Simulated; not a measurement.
# Nd2Mg2, PBE: a self-consistent calculation at fixed positions

Program: an electronic-structure code (development build), plane waves with its own PAW datasets. The cell matches entry 1523861 of the Crystallography Open Database, at 0.963 times its volume per atom.

## Input

Lengths are in Å, energies in eV and positions fractional. Keys for the starting density, mixing and convergence are left out.

```yaml
crystal:
  lattice:
    - [7.66565921, 0.0, 0.0]
    - [0.0, 3.83282961, 0.0]
    - [0.0, 0.0, 3.83282961]
  atoms:
    - { symbol: Nd, position: [0.25, 0.5, 0.5], spin: 3.0 }
    - { symbol: Nd, position: [0.75, 0.5, 0.5], spin: -3.0 }
    - { symbol: Mg, position: [0.0, 0.0, 0.0], spin: 0.0 }
    - { symbol: Mg, position: [0.5, 0.0, 0.0], spin: 0.0 }
kpoints:
  mp_grid: { grid: [3, 5, 5], shift: [0.5, 0.5, 0.5] }
magnetization:
  spin_polarized: true
scf:
  occupations: { method: methfessel_paxton, width: 0.179 }
hamiltonian:
  pseudopotentials: { kind: paw }
  xc: pbe
basis:
  ecutwfc: 420
```

## Result

- Free energy: -18509.7064 eV per cell, -4627.4266 eV per atom (its zero depends on the PAW datasets)
- Energy extrapolated to zero smearing: -18509.7070 eV per cell
- Valence electrons: 48
- k-points at the start of the run: 38 (the crystal's symmetry wasn't imposed)
- Spin: collinear
- Total spin moment of the cell: about 0.0 μB

Electrons near each atom are the smooth valence density's integral over a sphere (radii in Å: Nd 1.40, Mg 1.40). The spheres may overlap, only waves up to 11 Å⁻¹ are summed, and the values aren't ionic charges. The spin moments are the program's own, from other spheres that don't overlap.

| Atom | Electrons | Spin moment, μB |
|---|---|---|
| Nd 1 | 11.56 | 3.50 |
| Nd 2 | 11.56 | -3.50 |
| Mg 3 | 8.99 | 0.00 |
| Mg 4 | 8.99 | 0.00 |

Long-wave Fourier components of the smooth valence density, as its integral over the cell times exp(-iG·r), in electrons:

| h k l | d, Å | Re | Im |
|---|---|---|---|
| 0 0 1 | 3.833 | -1.20 | 0.00 |
| 0 1 0 | 3.833 | -1.19 | 0.00 |
| 2 0 0 | 3.833 | -1.23 | 0.00 |
| 0 1 1 | 2.710 | 24.9 | 0.00 |
| 0 1 -1 | 2.710 | 24.9 | 0.00 |
| 2 0 1 | 2.710 | 25.0 | 0.00 |
| 2 0 -1 | 2.710 | 25.0 | 0.00 |
| 2 1 0 | 2.710 | 25.0 | 0.00 |
| 2 -1 0 | 2.710 | 25.0 | 0.00 |
| 2 1 1 | 2.213 | 3.86 | 0.00 |
| 2 1 -1 | 2.213 | 3.86 | 0.00 |
| 2 -1 1 | 2.213 | 3.87 | 0.00 |
| 2 -1 -1 | 2.213 | 3.86 | 0.00 |
| 0 0 2 | 1.916 | 17.1 | 0.00 |

A later search on this cell and these settings reached a state 4.7 meV per atom lower, so the state above isn't the ground state. An open f shell has many self-consistent states, and a run often ends in a higher one.
